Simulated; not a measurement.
# Co2TiSn, a composed functional: a self-consistent calculation at fixed positions

Program: an electronic-structure code (development build), plane waves with its own PAW datasets. The cell is a known structure type with other elements put in, then strained and with its atoms displaced. It was generated, and needn't be a real material.

## Input

Lengths are in Å, energies in eV and positions fractional. Keys for the starting density, mixing and convergence are left out.

```yaml
crystal:
  lattice:
    - [-0.006897, 2.973478, 3.016464]
    - [3.042229, -0.02169, 3.031258]
    - [2.985515, 2.931557, 0.035024]
  atoms:
    - { symbol: Co, position: [0.173906, 0.308959, 0.270617] }
    - { symbol: Co, position: [0.713484, 0.7715, 0.763991] }
    - { symbol: Ti, position: [0.451593, 0.51, 0.505321] }
    - { symbol: Sn, position: [0.998048, 0.01808, 0.950241] }
kpoints:
  mp_grid: { grid: [5, 5, 5], shift: [0.5, 0.5, 0.5] }
magnetization:
  spin_polarized: false
scf:
  occupations: { method: fermi_dirac, width: 0.1193 }
  lower_state_search: "off"
hamiltonian:
  pseudopotentials: { kind: paw }
  xc:
    exchange: { pbe: { weight: 1.0, kappa: 0.894, mu: 0.2789 } }
    correlation: lda
basis:
  ecutwfc: 420
```

## Result

- Free energy: -19030.2172 eV per cell, -4757.5543 eV per atom (its zero depends on the PAW datasets)
- Energy extrapolated to zero smearing: -19030.1146 eV per cell
- Valence electrons: 60
- k-points at the start of the run: 63
- Spin: not polarised

Electrons near each atom are the smooth valence density's integral over a sphere (radii in Å: Co 1.39, Ti 1.40, Sn 1.40). The spheres may overlap, only waves up to 11 Å⁻¹ are summed, and the values aren't ionic charges.

| Atom | Electrons |
|---|---|
| Co 1 | 17.13 |
| Co 2 | 17.06 |
| Ti 3 | 11.24 |
| Sn 4 | 12.80 |

Long-wave Fourier components of the smooth valence density, as the integral over the cell of the density times exp(-iG·r), in electrons:

| h k l | d, Å | Re | Im |
|---|---|---|---|
| 0 1 0 | 3.494 | -2.13 | 0.26 |
| 1 0 0 | 3.472 | 4.58 | -1.16 |
| 1 1 1 | 3.461 | 1.38 | 0.23 |
| 0 0 1 | 3.407 | 0.00 | 3.13 |
| 0 1 1 | 3.017 | -8.18 | 9.93 |
| 1 1 0 | 3.006 | -10.0 | -1.63 |
| 1 0 1 | 2.963 | -9.70 | -1.55 |
| 1 2 1 | 2.147 | 30.5 | -3.91 |
| 1 -1 0 | 2.137 | 26.8 | 13.9 |
| 2 1 1 | 2.118 | 28.9 | 10.6 |
| 1 0 -1 | 2.112 | 28.0 | 8.95 |
| 0 1 -1 | 2.103 | 30.0 | -5.31 |
| 1 1 2 | 2.091 | 29.6 | 1.31 |
| 0 2 1 | 1.833 | 4.04 | -1.53 |

This state isn't known to be the ground state. Spin polarisation was switched off, and a magnetic state may lie much lower.
